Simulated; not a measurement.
# N6La3V2, a composed functional: a self-consistent calculation at fixed positions

Program: an electronic-structure code (development build), plane waves with its own PAW datasets. The cell is strained, with displaced atoms. It was generated, and needn't be a real material.

## Input

Lengths are in Å, energies in eV and positions fractional. Keys for the starting density, mixing and convergence are left out.

```yaml
crystal:
  lattice:
    - [0.020535, 3.979064, 0.055517]
    - [3.84675, 0.020535, 0.053739]
    - [1.794548, 1.856104, -10.059969]
  atoms:
    - { symbol: "N", position: [0.916484, 0.41323, 0.17629] }
    - { symbol: "N", position: [0.422552, 0.914919, 0.180374] }
    - { symbol: "N", position: [0.091964, 0.586593, 0.825911] }
    - { symbol: "N", position: [0.586559, 0.089978, 0.830197] }
    - { symbol: La, position: [0.006377, 0.995267, 0.999776] }
    - { symbol: V, position: [0.398642, 0.399865, 0.199558] }
    - { symbol: V, position: [0.601508, 0.608363, 0.79141] }
    - { symbol: "N", position: [0.318169, 0.308842, 0.387549] }
    - { symbol: "N", position: [0.693293, 0.704396, 0.605717] }
    - { symbol: La, position: [0.817844, 0.822144, 0.361147] }
    - { symbol: La, position: [0.197565, 0.181779, 0.642437] }
kpoints:
  mp_grid: { grid: [5, 5, 2], shift: [0.5, 0.0, 0.5] }
magnetization:
  spin_polarized: false
scf:
  occupations: { method: fermi_dirac, width: 0.0875 }
  lower_state_search: "off"
hamiltonian:
  pseudopotentials: { kind: paw }
  xc: { exchange: r2scan, correlation: pbe }
basis:
  ecutwfc: 500
```

## Result

- Free energy: -26951.7021 eV per cell, -2450.1547 eV per atom (its zero depends on the PAW datasets)
- Energy extrapolated to zero smearing: -26951.6738 eV per cell
- Valence electrons: 89
- k-points at the start of the run: 25
- Spin: not polarised

Electrons near each atom are the smooth valence density's integral over a sphere (radii in Å: N 1.02, La 1.40, V 1.40). The spheres may overlap, only waves up to 11 Å⁻¹ are summed, and the values aren't ionic charges.

| Atom | Electrons |
|---|---|
| N 1 | 4.93 |
| N 2 | 4.97 |
| N 3 | 4.93 |
| N 4 | 4.95 |
| La 5 | 8.25 |
| V 6 | 13.24 |
| V 7 | 13.17 |
| N 8 | 4.84 |
| N 9 | 4.87 |
| La 10 | 8.23 |
| La 11 | 8.22 |

Long-wave Fourier components of the smooth valence density, as its integral over the cell times exp(-iG·r), in electrons:

| h k l | d, Å | Re | Im |
|---|---|---|---|
| 0 0 1 | 10.109 | 5.68 | 0.00 |
| 0 0 2 | 5.054 | -22.4 | -0.41 |
| 1 0 0 | 3.924 | -8.64 | -0.32 |
| 1 0 1 | 3.882 | -6.11 | -0.78 |
| 0 1 0 | 3.797 | -7.22 | 0.51 |
| 0 1 1 | 3.759 | -7.73 | -0.23 |
| 1 0 -1 | 3.468 | 8.27 | -0.40 |
| 1 0 2 | 3.384 | 8.20 | 0.82 |
| 0 1 -1 | 3.380 | 8.32 | -0.61 |
| 0 0 3 | 3.370 | -11.6 | -0.32 |
| 0 1 2 | 3.301 | 8.02 | 0.69 |
| 1 0 -2 | 2.876 | 19.1 | -0.40 |
| 0 1 -2 | 2.826 | 18.4 | -0.82 |
| 1 0 3 | 2.797 | 17.9 | 0.09 |

This state isn't known to be the ground state.
